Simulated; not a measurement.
# Cr2F4, r2SCAN +U: a self-consistent calculation at fixed positions

Program: an electronic-structure code (development build), plane waves with its own PAW datasets. The cell matches entry 9009095 of the Crystallography Open Database, at 1.011 times its volume per atom.

## Input

Lengths are in Å, energies in eV and positions fractional. Keys for the starting density, mixing and convergence are left out.

```yaml
crystal:
  lattice:
    - [4.74902173, 0.0, 0.0]
    - [0.0, 4.73497137, 0.0]
    - [-0.39820728, 0.0, 3.49499698]
  atoms:
    - { symbol: Cr, position: [0.0, 0.0, 0.0] }
    - { symbol: Cr, position: [0.5, 0.5, 0.5] }
    - { symbol: F, position: [0.297, 0.297, 0.044] }
    - { symbol: F, position: [0.203, 0.797, 0.456] }
    - { symbol: F, position: [0.703, 0.703, 0.956] }
    - { symbol: F, position: [0.797, 0.203, 0.544] }
kpoints:
  mp_grid: { grid: [4, 4, 5], shift: [0.5, 0.0, 0.5] }
magnetization:
  spin_polarized: true
scf:
  occupations: { method: cold, width: 0.0178 }
hamiltonian:
  pseudopotentials: { kind: paw }
  xc: r2scan
  hubbard:
    projectors: all-electron-ortho-atomic
    sites: [{ species: Cr, l: d, u_eff: 1.6 }]
basis:
  ecutwfc: 500
```

## Result

- Free energy: -10008.2147 eV per cell, -1668.0358 eV per atom (its zero depends on the PAW datasets)
- Energy extrapolated to zero smearing: -10008.2147 eV per cell
- Valence electrons: 56
- k-points at the start of the run: 40 (the crystal's symmetry wasn't imposed)
- Spin: collinear
- Total spin moment of the cell: about -8.0 μB

Electrons near each atom are the smooth valence density's integral over a sphere (radii in Å: Cr 1.40, F 0.96). The spheres may overlap, only waves up to 11 Å⁻¹ are summed, and the values aren't ionic charges. The spin moments are the program's own, from other spheres that don't overlap.

| Atom | Electrons | Spin moment, μB |
|---|---|---|
| Cr 1 | 13.28 | -3.13 |
| Cr 2 | 13.28 | -3.13 |
| F 3 | 6.78 | -0.03 |
| F 4 | 6.78 | -0.03 |
| F 5 | 6.78 | -0.03 |
| F 6 | 6.78 | -0.03 |

Long-wave Fourier components of the smooth valence density, as its integral over the cell times exp(-iG·r), in electrons:

| h k l | d, Å | Re | Im |
|---|---|---|---|
| 1 1 0 | 3.342 | 21.8 | 0.00 |
| 1 -1 0 | 3.342 | 21.8 | 0.00 |
| 1 0 -1 | 2.974 | 18.1 | 0.00 |
| 0 1 1 | 2.812 | 12.0 | 0.00 |
| 0 1 -1 | 2.812 | 12.0 | 0.00 |
| 1 0 1 | 2.668 | 6.28 | 0.00 |
| 1 1 -1 | 2.518 | -18.8 | 0.00 |
| 1 -1 -1 | 2.518 | 18.8 | 0.00 |
| 0 2 0 | 2.368 | 0.28 | 0.00 |
| 2 0 0 | 2.359 | 0.27 | 0.00 |
| 1 1 1 | 2.324 | -15.0 | 0.00 |
| 1 -1 1 | 2.324 | 15.0 | 0.00 |
| 1 2 0 | 2.116 | 9.16 | 0.00 |
| 1 -2 0 | 2.116 | -9.16 | 0.00 |

This state isn't known to be the ground state.
